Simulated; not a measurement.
# ICr, a composed functional: a self-consistent calculation at fixed positions

Program: an electronic-structure code (development build), plane waves with its own PAW datasets. The cell is a known structure type with other elements put in, then strained and with its atoms displaced. It was generated, and needn't be a real material.

## Input

Lengths are in Å, energies in eV and positions fractional. Keys for the starting density, mixing and convergence are left out.

```yaml
crystal:
  lattice:
    - [0.121598, 3.106368, 3.094726]
    - [3.098758, 0.068513, 3.147812]
    - [2.992847, 3.053543, 0.174423]
  atoms:
    - { symbol: I, position: [0.205259, 0.319138, 0.203358] }
    - { symbol: Cr, position: [0.038025, 0.933948, 0.994796] }
kpoints:
  mp_grid: { grid: [3, 3, 3], shift: [0, 0, 0] }
magnetization:
  spin_polarized: false
scf:
  occupations: { method: fermi_dirac }
hamiltonian:
  pseudopotentials: { kind: paw }
  xc: { preset: r2scan0, exx: 0.355 }
basis:
  ecutwfc: 500
```

## Result

The hybrid ran on the mesh above. Its free energy and density were then corrected to a 5×5×5 mesh, by adding the change that an r2SCAN run showed between the two meshes.

- Free energy: -10904.0925 eV per cell, -5452.0463 eV per atom (its zero depends on the PAW datasets)
- Valence electrons: 31
- k-points at the start of the run: 14
- Spin: not polarised

Electrons near each atom are the smooth valence density's integral over a sphere (radii in Å: I 1.40, Cr 1.40). The spheres may overlap, only waves up to 11 Å⁻¹ are summed, and the values aren't ionic charges.

| Atom | Electrons |
|---|---|
| I 1 | 15.42 |
| Cr 2 | 13.47 |

Long-wave Fourier components of the smooth valence density, as its integral over the cell times exp(-iG·r), in electrons:

| h k l | d, Å | Re | Im |
|---|---|---|---|
| 1 1 1 | 3.628 | 8.61 | 13.7 |
| 0 1 0 | 3.522 | 4.59 | -6.17 |
| 1 0 0 | 3.437 | 13.1 | -13.2 |
| 0 0 1 | 3.359 | 13.3 | -10.2 |
| 1 0 1 | 3.044 | 0.71 | -7.48 |
| 1 1 0 | 3.026 | -0.68 | 3.27 |
| 0 1 1 | 2.979 | -1.46 | 5.52 |
| 1 2 1 | 2.208 | 12.9 | 2.17 |
| 2 1 1 | 2.190 | 14.1 | 2.74 |
| 1 1 2 | 2.132 | 13.4 | 4.68 |
| 1 -1 0 | 2.126 | 10.8 | 0.23 |
| 0 1 -1 | 2.105 | 11.6 | -1.93 |
| 1 0 -1 | 2.047 | 13.4 | -1.95 |
| 2 2 1 | 1.884 | 5.74 | -3.50 |

This state isn't known to be the ground state.
